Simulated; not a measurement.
# I2O6Li2, r2SCAN: a self-consistent calculation at fixed positions

Program: an electronic-structure code (development build), plane waves with its own PAW datasets. The cell is strained, with displaced atoms. It was generated, and needn't be a real material.

## Input

Lengths are in Å, energies in eV and positions fractional. Keys for the starting density, mixing and convergence are left out.

```yaml
crystal:
  lattice:
    - [2.833653, 4.859979, -0.022737]
    - [-2.754604, 4.81434, -0.013214]
    - [-0.00899, -0.019595, 5.291995]
  atoms:
    - { symbol: I, position: [0.333262, 0.350579, 0.259866] }
    - { symbol: I, position: [0.661209, 0.627876, 0.75438] }
    - { symbol: O, position: [0.311414, 0.715976, 0.008576] }
    - { symbol: O, position: [0.357592, 0.998609, 0.492727] }
    - { symbol: O, position: [0.957035, 0.340646, 0.992842] }
    - { symbol: O, position: [0.664566, 0.263509, 0.473311] }
    - { symbol: O, position: [0.65856, 0.015723, 0.982007] }
    - { symbol: O, position: [0.947822, 0.680081, 0.51496] }
    - { symbol: Li, position: [0.022446, 0.037504, 0.294162] }
    - { symbol: Li, position: [0.926901, 0.017043, 0.695771] }
kpoints:
  mp_grid: { grid: [4, 4, 4], shift: [0.0, 0.0, 0.5] }
magnetization:
  spin_polarized: false
scf:
  occupations: { method: fermi_dirac }
  lower_state_search: "off"
hamiltonian:
  pseudopotentials: { kind: paw }
  xc: r2scan
basis:
  ecutwfc: 500
```

## Result

- Free energy: -18865.6464 eV per cell, -1886.5646 eV per atom (its zero depends on the PAW datasets)
- Energy extrapolated to zero smearing: -18865.6402 eV per cell
- Valence electrons: 76
- k-points at the start of the run: 32
- Spin: not polarised

Electrons near each atom are the smooth valence density's integral over a sphere (radii in Å: I 1.40, O 0.95, Li 1.40). The spheres may overlap, only waves up to 11 Å⁻¹ are summed, and the values aren't ionic charges.

| Atom | Electrons |
|---|---|
| I 1 | 14.68 |
| I 2 | 14.72 |
| O 3 | 5.48 |
| O 4 | 5.51 |
| O 5 | 5.53 |
| O 6 | 5.63 |
| O 7 | 5.42 |
| O 8 | 5.51 |
| Li 9 | 2.99 |
| Li 10 | 3.26 |

Long-wave Fourier components of the smooth valence density, as the integral over the cell of the density times exp(-iG·r), in electrons:

| h k l | d, Å | Re | Im |
|---|---|---|---|
| 0 0 1 | 5.292 | -1.84 | -0.10 |
| 1 0 0 | 4.873 | -10.0 | 3.63 |
| 1 1 0 | 4.837 | -5.32 | -0.05 |
| 0 1 0 | 4.805 | -8.28 | -2.12 |
| 1 0 -1 | 3.596 | 20.7 | -0.92 |
| 1 1 -1 | 3.583 | -16.7 | -4.20 |
| 1 0 1 | 3.573 | -20.2 | 0.01 |
| 0 1 -1 | 3.559 | 15.4 | 2.54 |
| 1 1 1 | 3.557 | 21.3 | -3.62 |
| 0 1 1 | 3.556 | -20.0 | 0.48 |
| 2 1 0 | 2.813 | 8.04 | -0.65 |
| 1 -1 0 | 2.794 | 5.60 | -1.21 |
| 1 2 0 | 2.773 | 13.1 | 2.14 |
| 0 0 2 | 2.646 | 3.40 | 3.17 |

This state isn't known to be the ground state.
